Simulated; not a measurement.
# H3CaNi, r2SCAN: a self-consistent calculation at fixed positions

Program: an electronic-structure code (development build), plane waves with its own PAW datasets. The cell is strained, with displaced atoms. It was generated, and needn't be a real material.

## Input

Lengths are in Å, energies in eV and positions fractional. Keys for the starting density, mixing and convergence are left out.

```yaml
crystal:
  lattice:
    - [3.679932, 0.001143, -0.001273]
    - [0.001143, 3.522085, -0.013978]
    - [-0.001273, -0.013978, 3.630801]
  atoms:
    - { symbol: H, position: [0.488422, 0.014066, 0.031981] }
    - { symbol: H, position: [0.007431, 0.544144, 0.005115] }
    - { symbol: H, position: [0.016841, 0.991946, 0.44273] }
    - { symbol: Ca, position: [0.549995, 0.50004, 0.475699] }
    - { symbol: Ni, position: [0.024712, 0.010527, 0.985888] }
kpoints:
  mp_grid: { grid: [5, 5, 5], shift: [0.5, 0.5, 0.5] }
magnetization:
  spin_polarized: false
scf:
  occupations: { method: gaussian, width: 0.2119 }
  lower_state_search: "off"
hamiltonian:
  pseudopotentials: { kind: paw }
  xc: r2scan
basis:
  ecutwfc: 500
```

## Result

- Free energy: -7717.1110 eV per cell, -1543.4222 eV per atom (its zero depends on the PAW datasets)
- Energy extrapolated to zero smearing: -7717.0961 eV per cell
- Valence electrons: 31
- k-points at the start of the run: 63
- Spin: not polarised

Electrons near each atom are the smooth valence density's integral over a sphere (radii in Å: H 0.66, Ca 1.40, Ni 1.38). The spheres may overlap, only waves up to 11 Å⁻¹ are summed, and the values aren't ionic charges.

| Atom | Electrons |
|---|---|
| H 1 | 0.67 |
| H 2 | 0.68 |
| H 3 | 0.67 |
| Ca 4 | 8.51 |
| Ni 5 | 17.89 |

Long-wave Fourier components of the smooth valence density, as its integral over the cell times exp(-iG·r), in electrons:

| h k l | d, Å | Re | Im |
|---|---|---|---|
| 1 0 0 | 3.680 | 9.29 | -0.45 |
| 0 0 1 | 3.631 | 9.19 | -0.15 |
| 0 1 0 | 3.522 | 9.09 | -0.78 |
| 1 0 -1 | 2.585 | 16.0 | -5.14 |
| 1 0 1 | 2.584 | 16.8 | -1.77 |
| 1 1 0 | 2.545 | 16.2 | -4.06 |
| 1 -1 0 | 2.544 | 16.4 | -2.95 |
| 0 1 -1 | 2.538 | 16.5 | -2.22 |
| 0 1 1 | 2.518 | 16.5 | 0.77 |
| 1 1 -1 | 2.090 | 5.55 | -1.33 |
| 1 -1 1 | 2.088 | 5.65 | 0.39 |
| 1 -1 -1 | 2.078 | 5.91 | -0.27 |
| 1 1 1 | 2.078 | 5.59 | -0.70 |
| 2 0 0 | 1.840 | 12.9 | -4.85 |

This state isn't known to be the ground state.
